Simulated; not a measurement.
# As4Ca2Zn4, a composed functional: a self-consistent calculation at fixed positions

Program: an electronic-structure code (development build), plane waves with its own PAW datasets. The cell is a slab in vacuum. It was generated, and needn't be a real material.

## Input

Lengths are in Å, energies in eV and positions fractional. Keys for the starting density, mixing and convergence are left out.

```yaml
crystal:
  lattice:
    - [6.951292, 0.0, 0.0]
    - [0.076891, -4.034359, 0.0]
    - [0.0, 0.0, 15.557454]
  atoms:
    - { symbol: As, position: [0.256957, 0.562141, 0.043005] }
    - { symbol: As, position: [0.272064, 0.146557, 0.282164] }
    - { symbol: As, position: [0.714334, 0.101225, 0.108962] }
    - { symbol: As, position: [0.733455, 0.684399, 0.359971] }
    - { symbol: Ca, position: [0.979487, 0.563218, 0.211467] }
    - { symbol: Ca, position: [0.008705, 0.198158, 0.454113] }
    - { symbol: Zn, position: [0.655589, 0.583409, 0.05836] }
    - { symbol: Zn, position: [0.619217, 0.166456, 0.274795] }
    - { symbol: Zn, position: [0.36216, 0.110958, 0.120132] }
    - { symbol: Zn, position: [0.383438, 0.658574, 0.349991] }
kpoints:
  mp_grid: { grid: [3, 5, 1], shift: [0.5, 0.5, 0.0] }
magnetization:
  spin_polarized: false
scf:
  occupations: { method: fermi_dirac }
  lower_state_search: "off"
hamiltonian:
  pseudopotentials: { kind: paw }
  xc: { exchange: rpw86, correlation: pbe }
basis:
  ecutwfc: 420
```

## Result

- Free energy: -36620.8655 eV per cell, -3662.0865 eV per atom (its zero depends on the PAW datasets)
- Energy extrapolated to zero smearing: -36620.7789 eV per cell
- Valence electrons: 128
- k-points at the start of the run: 8
- Spin: not polarised

Electrons near each atom are the smooth valence density's integral over a sphere (radii in Å: As 1.40, Ca 1.40, Zn 1.40). The spheres may overlap, only waves up to 11 Å⁻¹ are summed, and the values aren't ionic charges.

| Atom | Electrons |
|---|---|
| As 1 | 13.95 |
| As 2 | 14.31 |
| As 3 | 14.44 |
| As 4 | 14.17 |
| Ca 5 | 8.46 |
| Ca 6 | 8.31 |
| Zn 7 | 11.55 |
| Zn 8 | 11.36 |
| Zn 9 | 11.46 |
| Zn 10 | 11.38 |

Long-wave Fourier components of the smooth valence density, as its integral over the cell times exp(-iG·r), in electrons:

| h k l | d, Å | Re | Im |
|---|---|---|---|
| 0 0 1 | 15.557 | 17.3 | -84.7 |
| 0 0 2 | 7.779 | -6.30 | -5.35 |
| 1 0 0 | 6.950 | -19.6 | 1.13 |
| 1 0 1 | 6.346 | -10.4 | 13.2 |
| 1 0 -1 | 6.346 | -14.2 | -18.6 |
| 0 0 3 | 5.186 | 24.2 | -27.9 |
| 1 0 2 | 5.183 | 6.34 | 3.53 |
| 1 0 -2 | 5.183 | 4.23 | -1.86 |
| 1 0 3 | 4.156 | -8.79 | 2.19 |
| 1 0 -3 | 4.156 | -28.5 | -12.6 |
| 0 1 0 | 4.034 | -4.55 | -6.41 |
| 0 1 1 | 3.905 | -12.6 | -6.51 |
| 0 1 -1 | 3.905 | 2.50 | 0.53 |
| 0 0 4 | 3.889 | -10.2 | -37.6 |

This state isn't known to be the ground state.
